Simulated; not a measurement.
# Ba3Zn3O6, a composed functional: a self-consistent calculation at fixed positions

Program: an electronic-structure code (development build), plane waves with its own PAW datasets. The cell is strained, with displaced atoms. It was generated, and needn't be a real material.

## Input

Lengths are in Å, energies in eV and positions fractional. Keys for the starting density, mixing and convergence are left out.

```yaml
crystal:
  lattice:
    - [2.972848, 5.071301, 0.015064]
    - [-3.003234, 5.088845, -0.088998]
    - [0.117757, -0.048304, 6.804642]
  atoms:
    - { symbol: Ba, position: [0.669542, 0.330112, 0.835744] }
    - { symbol: Ba, position: [0.995609, 0.638612, 0.162691] }
    - { symbol: Ba, position: [0.321522, 0.03607, 0.500149] }
    - { symbol: Zn, position: [0.488631, 0.488504, 0.342135] }
    - { symbol: Zn, position: [0.009524, 0.505382, 0.646287] }
    - { symbol: Zn, position: [0.491972, 0.006834, 0.983452] }
    - { symbol: O, position: [0.390905, 0.755764, 0.160216] }
    - { symbol: O, position: [0.815368, 0.419362, 0.47039] }
    - { symbol: O, position: [0.788826, 0.803148, 0.827091] }
    - { symbol: O, position: [0.206836, 0.220528, 0.84203] }
    - { symbol: O, position: [0.254816, 0.569424, 0.531745] }
    - { symbol: O, position: [0.582552, 0.210334, 0.181864] }
kpoints:
  mp_grid: { grid: [4, 4, 3], shift: [0.5, 0.0, 0.5] }
magnetization:
  spin_polarized: false
scf:
  occupations: { method: fermi_dirac }
  lower_state_search: "off"
hamiltonian:
  pseudopotentials: { kind: paw }
  xc: { exchange: r2scan, correlation: pbe }
basis:
  ecutwfc: 500
```

## Result

- Free energy: -31286.9997 eV per cell, -2607.2500 eV per atom (its zero depends on the PAW datasets)
- Energy extrapolated to zero smearing: -31286.9997 eV per cell
- Valence electrons: 102
- k-points at the start of the run: 24
- Spin: not polarised

Electrons near each atom are the smooth valence density's integral over a sphere (radii in Å: Ba 1.40, Zn 1.40, O 0.95). The spheres may overlap, only waves up to 11 Å⁻¹ are summed, and the values aren't ionic charges.

| Atom | Electrons |
|---|---|
| Ba 1 | 7.39 |
| Ba 2 | 7.37 |
| Ba 3 | 7.45 |
| Zn 4 | 12.89 |
| Zn 5 | 12.32 |
| Zn 6 | 12.12 |
| O 7 | 5.67 |
| O 8 | 5.72 |
| O 9 | 5.73 |
| O 10 | 5.75 |
| O 11 | 5.81 |
| O 12 | 5.75 |

Long-wave Fourier components of the smooth valence density, as the integral over the cell of the density times exp(-iG·r), in electrons:

| h k l | d, Å | Re | Im |
|---|---|---|---|
| 0 0 1 | 6.801 | -1.45 | 0.55 |
| 0 1 0 | 5.162 | -16.9 | -3.43 |
| 1 0 0 | 5.137 | -14.1 | -3.12 |
| 1 1 0 | 5.080 | -14.0 | 3.08 |
| 0 1 -1 | 4.187 | 18.1 | -1.74 |
| 1 0 1 | 4.144 | -13.9 | 24.6 |
| 1 1 -1 | 4.098 | -12.4 | 26.1 |
| 1 0 -1 | 4.055 | -8.40 | -10.8 |
| 1 1 1 | 4.042 | -7.62 | -15.3 |
| 0 1 1 | 4.040 | 29.2 | 4.25 |
| 0 0 2 | 3.401 | 2.07 | 1.61 |
| 1 -1 0 | 2.987 | -15.6 | -7.04 |
| 1 2 0 | 2.953 | -17.1 | -6.49 |
| 2 1 0 | 2.939 | -19.0 | 2.78 |

This state isn't known to be the ground state.
